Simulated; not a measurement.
# Sn5Lu5Au5, a composed functional: a self-consistent calculation at fixed positions

Program: an electronic-structure code (development build), plane waves with its own PAW datasets. The cell is a slab in vacuum. It was generated, and needn't be a real material.

## Input

Lengths are in Å, energies in eV and positions fractional. Keys for the starting density, mixing and convergence are left out.

```yaml
crystal:
  lattice:
    - [4.658484, 0.0, 0.0]
    - [2.155049, 4.20461, 0.0]
    - [0.0, 0.0, 29.075628]
  atoms:
    - { symbol: Sn, position: [0.090975, 0.082385, 0.024655] }
    - { symbol: Sn, position: [0.454843, 0.504482, 0.169416] }
    - { symbol: Sn, position: [0.828441, 0.809849, 0.298209] }
    - { symbol: Sn, position: [0.203116, 0.143646, 0.424542] }
    - { symbol: Sn, position: [0.5135, 0.532968, 0.54824] }
    - { symbol: Lu, position: [0.789053, 0.725466, 0.100274] }
    - { symbol: Lu, position: [0.134354, 0.088646, 0.230306] }
    - { symbol: Lu, position: [0.453801, 0.487954, 0.360721] }
    - { symbol: Lu, position: [0.829961, 0.807733, 0.482825] }
    - { symbol: Lu, position: [0.231828, 0.226969, 0.615658] }
    - { symbol: Au, position: [0.416376, 0.502214, 0.050878] }
    - { symbol: Au, position: [0.744719, 0.814333, 0.197982] }
    - { symbol: Au, position: [0.128016, 0.142367, 0.32129] }
    - { symbol: Au, position: [0.545367, 0.522832, 0.451588] }
    - { symbol: Au, position: [0.854879, 0.832496, 0.579937] }
kpoints:
  mp_grid: { grid: [4, 4, 1], shift: [0.0, 0.0, 0.0] }
magnetization:
  spin_polarized: false
scf:
  occupations: { method: gaussian, width: 0.0482 }
  lower_state_search: "off"
hamiltonian:
  pseudopotentials: { kind: paw }
  xc:
    exchange: { pbe: { weight: 1.0, kappa: 0.846, mu: 0.1246 } }
    correlation: { pbe: { weight: 1.0, beta: 0.0705 } }
basis:
  ecutwfc: 420
```

## Result

- Free energy: -167649.3778 eV per cell, -11176.6252 eV per atom (its zero depends on the PAW datasets)
- Energy extrapolated to zero smearing: -167649.3704 eV per cell
- Valence electrons: 290
- k-points at the start of the run: 10
- Spin: not polarised

Electrons near each atom are the smooth valence density's integral over a sphere (radii in Å: Sn 1.40, Lu 1.40, Au 1.40). The spheres may overlap, only waves up to 11 Å⁻¹ are summed, and the values aren't ionic charges.

| Atom | Electrons |
|---|---|
| Sn 1 | 12.17 |
| Sn 2 | 12.35 |
| Sn 3 | 12.34 |
| Sn 4 | 12.34 |
| Sn 5 | 12.32 |
| Lu 6 | 22.76 |
| Lu 7 | 22.97 |
| Lu 8 | 22.89 |
| Lu 9 | 23.03 |
| Lu 10 | 22.73 |
| Au 11 | 17.87 |
| Au 12 | 18.06 |
| Au 13 | 18.04 |
| Au 14 | 18.15 |
| Au 15 | 17.95 |

Long-wave Fourier components of the smooth valence density, as its integral over the cell times exp(-iG·r), in electrons:

| h k l | d, Å | Re | Im |
|---|---|---|---|
| 0 0 1 | 29.076 | -64.2 | -112 |
| 0 0 2 | 14.538 | 33.7 | -41.8 |
| 0 0 3 | 9.692 | -4.68 | 3.21 |
| 0 0 4 | 7.269 | -7.62 | -30.3 |
| 0 0 5 | 5.815 | 25.6 | -26.3 |
| 0 0 6 | 4.846 | -10.0 | -3.14 |
| 0 1 0 | 4.205 | -4.33 | 22.9 |
| 0 1 1 | 4.161 | 17.4 | 3.68 |
| 0 1 -1 | 4.161 | -15.0 | 7.20 |
| 0 0 7 | 4.154 | -28.4 | -63.9 |
| 1 0 0 | 4.146 | -0.87 | 0.71 |
| 1 0 1 | 4.104 | 10.1 | 2.57 |
| 1 0 -1 | 4.104 | -0.34 | 0.06 |
| 0 1 2 | 4.039 | -8.34 | 16.4 |

This state isn't known to be the ground state.
